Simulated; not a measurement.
# La2Pd2O4, PBE: a self-consistent calculation at fixed positions

Program: an electronic-structure code (development build), plane waves with its own PAW datasets. The cell is a known structure type with other elements put in, then strained and with its atoms displaced. It was generated, and needn't be a real material.

## Input

Lengths are in Å, energies in eV and positions fractional. Keys for the starting density, mixing and convergence are left out.

```yaml
crystal:
  lattice:
    - [-0.141524, -0.076729, 4.912229]
    - [4.494221, -2.735402, 2.35744]
    - [4.750142, 2.933497, -2.64474]
  atoms:
    - { symbol: La, position: [0.027138, 0.750034, 0.248898] }
    - { symbol: La, position: [0.979768, 0.248248, 0.746604] }
    - { symbol: Pd, position: [0.488575, 0.007231, 0.493611] }
    - { symbol: Pd, position: [0.496178, 0.501851, 0.997502] }
    - { symbol: O, position: [0.996689, 0.355072, 0.356159] }
    - { symbol: O, position: [0.496496, 0.141526, 0.145241] }
    - { symbol: O, position: [0.994209, 0.646863, 0.642522] }
    - { symbol: O, position: [0.493777, 0.852105, 0.84887] }
kpoints:
  mp_grid: { grid: [5, 4, 4], shift: [0.0, 0.5, 0.0] }
magnetization:
  spin_polarized: false
scf:
  occupations: { method: fermi_dirac }
  lower_state_search: "off"
hamiltonian:
  pseudopotentials: { kind: paw }
  xc: pbe
basis:
  ecutwfc: 420
```

## Result

- Free energy: -28719.2480 eV per cell, -3589.9060 eV per atom (its zero depends on the PAW datasets)
- Energy extrapolated to zero smearing: -28719.1773 eV per cell
- Valence electrons: 82
- k-points at the start of the run: 40
- Spin: not polarised

Electrons near each atom are the smooth valence density's integral over a sphere (radii in Å: La 1.40, Pd 1.40, O 0.95). The spheres may overlap, only waves up to 11 Å⁻¹ are summed, and the values aren't ionic charges.

| Atom | Electrons |
|---|---|
| La 1 | 8.32 |
| La 2 | 8.38 |
| Pd 3 | 17.43 |
| Pd 4 | 17.52 |
| O 5 | 5.68 |
| O 6 | 5.66 |
| O 7 | 5.67 |
| O 8 | 5.67 |

Long-wave Fourier components of the smooth valence density, as its integral over the cell times exp(-iG·r), in electrons:

| h k l | d, Å | Re | Im |
|---|---|---|---|
| 0 0 1 | 4.867 | -0.39 | -0.26 |
| 0 1 0 | 4.695 | 0.17 | -0.35 |
| 0 1 1 | 4.613 | -21.3 | 0.18 |
| 1 0 -1 | 4.440 | -11.2 | 0.01 |
| 1 1 0 | 4.228 | -11.0 | -0.70 |
| 1 1 -1 | 3.741 | 15.9 | -0.04 |
| 1 0 0 | 3.632 | -15.8 | -1.51 |
| 1 0 -2 | 3.014 | -31.0 | 0.52 |
| 1 -1 -1 | 2.878 | 30.0 | 0.71 |
| 1 1 1 | 2.830 | 29.7 | 1.14 |
| 1 2 0 | 2.808 | -29.1 | 0.38 |
| 0 1 -1 | 2.793 | -12.0 | 1.23 |
| 0 1 2 | 2.742 | -0.32 | -0.27 |
| 1 -1 -2 | 2.677 | 15.8 | -0.40 |

This state isn't known to be the ground state.
